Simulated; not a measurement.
# Bi4Se4Te2Co2C2O6, PBE: a self-consistent calculation at fixed positions

Program: an electronic-structure code (development build), plane waves with its own PAW datasets. The cell is a stack of two films. It was generated, and needn't be a real material.

## Input

Lengths are in Å, energies in eV and positions fractional. Keys for the starting density, mixing and convergence are left out.

```yaml
crystal:
  lattice:
    - [4.951629, -0.000615, -0.001397]
    - [-2.014618, -3.951846, -0.001495]
    - [-0.005857, 0.010828, 20.749764]
  atoms:
    - { symbol: Bi, position: [0.761366, 0.327917, 0.252273] }
    - { symbol: Bi, position: [0.106517, 0.027488, 0.624167] }
    - { symbol: Bi, position: [0.432003, 0.68055, 0.11288] }
    - { symbol: Bi, position: [0.768957, 0.355805, 0.480172] }
    - { symbol: Se, position: [0.754377, 0.351591, 0.048546] }
    - { symbol: Se, position: [0.082948, 0.021436, 0.416648] }
    - { symbol: Se, position: [0.428264, 0.669995, 0.317853] }
    - { symbol: Se, position: [0.759602, 0.346311, 0.686649] }
    - { symbol: Te, position: [0.099932, 0.015899, 0.184515] }
    - { symbol: Te, position: [0.432497, 0.677781, 0.550429] }
    - { symbol: Co, position: [0.370405, 0.411438, 0.938657] }
    - { symbol: Co, position: [0.961396, 0.699391, 0.827864] }
    - { symbol: C, position: [0.286802, 0.365649, 0.765871] }
    - { symbol: C, position: [0.66066, 0.056712, 0.883023] }
    - { symbol: O, position: [0.130368, 0.654089, 0.935015] }
    - { symbol: O, position: [0.220809, 0.208844, 0.830882] }
    - { symbol: O, position: [0.270597, 0.639526, 0.76679] }
    - { symbol: O, position: [0.611965, 0.178649, 0.948166] }
    - { symbol: O, position: [0.722568, 0.229983, 0.818495] }
    - { symbol: O, position: [0.676826, 0.788815, 0.883789] }
kpoints:
  mp_grid: { grid: [4, 5, 1], shift: [0.0, 0.5, 0.0] }
magnetization:
  spin_polarized: false
scf:
  occupations: { method: fermi_dirac }
  lower_state_search: "off"
hamiltonian:
  pseudopotentials: { kind: paw }
  xc: pbe
basis:
  ecutwfc: 420
```

## Result

- Free energy: -99566.7109 eV per cell, -4978.3355 eV per atom (its zero depends on the PAW datasets)
- Energy extrapolated to zero smearing: -99566.4547 eV per cell
- Valence electrons: 234
- k-points at the start of the run: 11
- Spin: not polarised

Electrons near each atom are the smooth valence density's integral over a sphere (radii in Å: Bi 1.40, Se 1.40, Te 1.40, Co 1.39, C 1.06, O 0.95). The spheres may overlap, only waves up to 11 Å⁻¹ are summed, and the values aren't ionic charges.

| Atom | Electrons |
|---|---|
| Bi 1 | 12.68 |
| Bi 2 | 12.65 |
| Bi 3 | 12.69 |
| Bi 4 | 12.67 |
| Se 5 | 14.80 |
| Se 6 | 14.79 |
| Se 7 | 14.77 |
| Se 8 | 14.77 |
| Te 9 | 14.15 |
| Te 10 | 14.15 |
| Co 11 | 16.59 |
| Co 12 | 16.67 |
| C 13 | 4.57 |
| C 14 | 4.95 |
| O 15 | 5.38 |
| O 16 | 5.65 |
| O 17 | 5.89 |
| O 18 | 5.66 |
| O 19 | 5.65 |
| O 20 | 6.01 |

Long-wave Fourier components of the smooth valence density, as its integral over the cell times exp(-iG·r), in electrons:

| h k l | d, Å | Re | Im |
|---|---|---|---|
| 0 0 1 | 20.750 | 14.3 | 14.8 |
| 0 0 2 | 10.375 | -0.87 | 15.0 |
| 0 0 3 | 6.917 | -17.7 | 14.9 |
| 0 0 4 | 5.187 | -10.1 | 0.78 |
| 1 0 0 | 4.412 | -1.29 | 3.49 |
| 1 0 -1 | 4.316 | -7.40 | -5.69 |
| 1 0 1 | 4.314 | -14.4 | 13.0 |
| 0 0 5 | 4.150 | -5.72 | -11.6 |
| 1 0 -2 | 4.061 | -22.6 | -1.90 |
| 1 0 2 | 4.059 | -11.8 | 2.33 |
| 1 -1 0 | 3.974 | -3.76 | -8.27 |
| 0 1 0 | 3.952 | -23.4 | -9.72 |
| 1 -1 1 | 3.903 | 8.07 | -10.0 |
| 1 -1 -1 | 3.903 | -18.9 | 0.79 |

This state isn't known to be the ground state.
